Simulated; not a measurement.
# Co4Sr, PBE +U: a self-consistent calculation at fixed positions

Program: an electronic-structure code (development build), plane waves with its own PAW datasets. The cell is a crystal's, with a point defect. It was generated, and needn't be a real material.

## Input

Lengths are in Å, energies in eV and positions fractional. Keys for the starting density, mixing and convergence are left out.

```yaml
crystal:
  lattice:
    - [-0.00215, 3.660316, 3.675627]
    - [3.554424, 0.018531, 3.654946]
    - [3.615671, 3.700882, -0.042716]
  atoms:
    - { symbol: Co, position: [0.660294, 0.605038, 0.634935] }
    - { symbol: Co, position: [0.13534, 0.600147, 0.632443] }
    - { symbol: Co, position: [0.629466, 0.66594, 0.117041] }
    - { symbol: Co, position: [0.617225, 0.148787, 0.627412] }
    - { symbol: Sr, position: [0.242136, 0.226152, 0.263254] }
kpoints:
  mp_grid: { grid: [4, 4, 4], shift: [0.0, 0.5, 0.0] }
magnetization:
  spin_polarized: false
scf:
  occupations: { method: fermi_dirac }
hamiltonian:
  pseudopotentials: { kind: paw }
  xc: pbe
  hubbard:
    projectors: all-electron-ortho-atomic
    sites: [{ species: Co, l: d, u_eff: 2.74 }]
basis:
  ecutwfc: 420
```

## Result

- Free energy: -24035.8280 eV per cell, -4807.1656 eV per atom (its zero depends on the PAW datasets)
- Energy extrapolated to zero smearing: -24035.6674 eV per cell
- Valence electrons: 78
- k-points at the start of the run: 32
- Spin: not polarised

Electrons near each atom are the smooth valence density's integral over a sphere (radii in Å: Co 1.39, Sr 1.40). The spheres may overlap, only waves up to 11 Å⁻¹ are summed, and the values aren't ionic charges.

| Atom | Electrons |
|---|---|
| Co 1 | 16.47 |
| Co 2 | 16.50 |
| Co 3 | 16.48 |
| Co 4 | 16.52 |
| Sr 5 | 8.19 |

Eigenvalues of the Hubbard occupation matrices (for one spin):

- Co 1 3d: 0.65 0.67 0.87 0.91 0.93
- Co 2 3d: 0.64 0.68 0.87 0.91 0.93
- Co 3 3d: 0.63 0.67 0.89 0.91 0.92
- Co 4 3d: 0.66 0.68 0.87 0.89 0.92

Long-wave Fourier components of the smooth valence density, as its integral over the cell times exp(-iG·r), in electrons:

| h k l | d, Å | Re | Im |
|---|---|---|---|
| 0 0 1 | 4.267 | -19.2 | 15.8 |
| 1 0 0 | 4.204 | -18.4 | 15.1 |
| 1 1 1 | 4.201 | -22.4 | -12.3 |
| 0 1 0 | 4.172 | -20.7 | 11.8 |
| 1 1 0 | 3.686 | -10.7 | -0.64 |
| 1 0 1 | 3.671 | -7.85 | 0.67 |
| 0 1 1 | 3.585 | 1.93 | -0.72 |
| 0 1 -1 | 2.609 | 3.94 | 10.5 |
| 2 1 1 | 2.594 | 4.17 | 1.40 |
| 1 0 -1 | 2.593 | 3.59 | 0.53 |
| 1 1 2 | 2.586 | 4.15 | 3.23 |
| 1 2 1 | 2.548 | 2.40 | 1.29 |
| 1 -1 0 | 2.544 | 3.16 | -1.45 |
| 1 1 -1 | 2.234 | 13.4 | -19.0 |

This state isn't known to be the ground state.
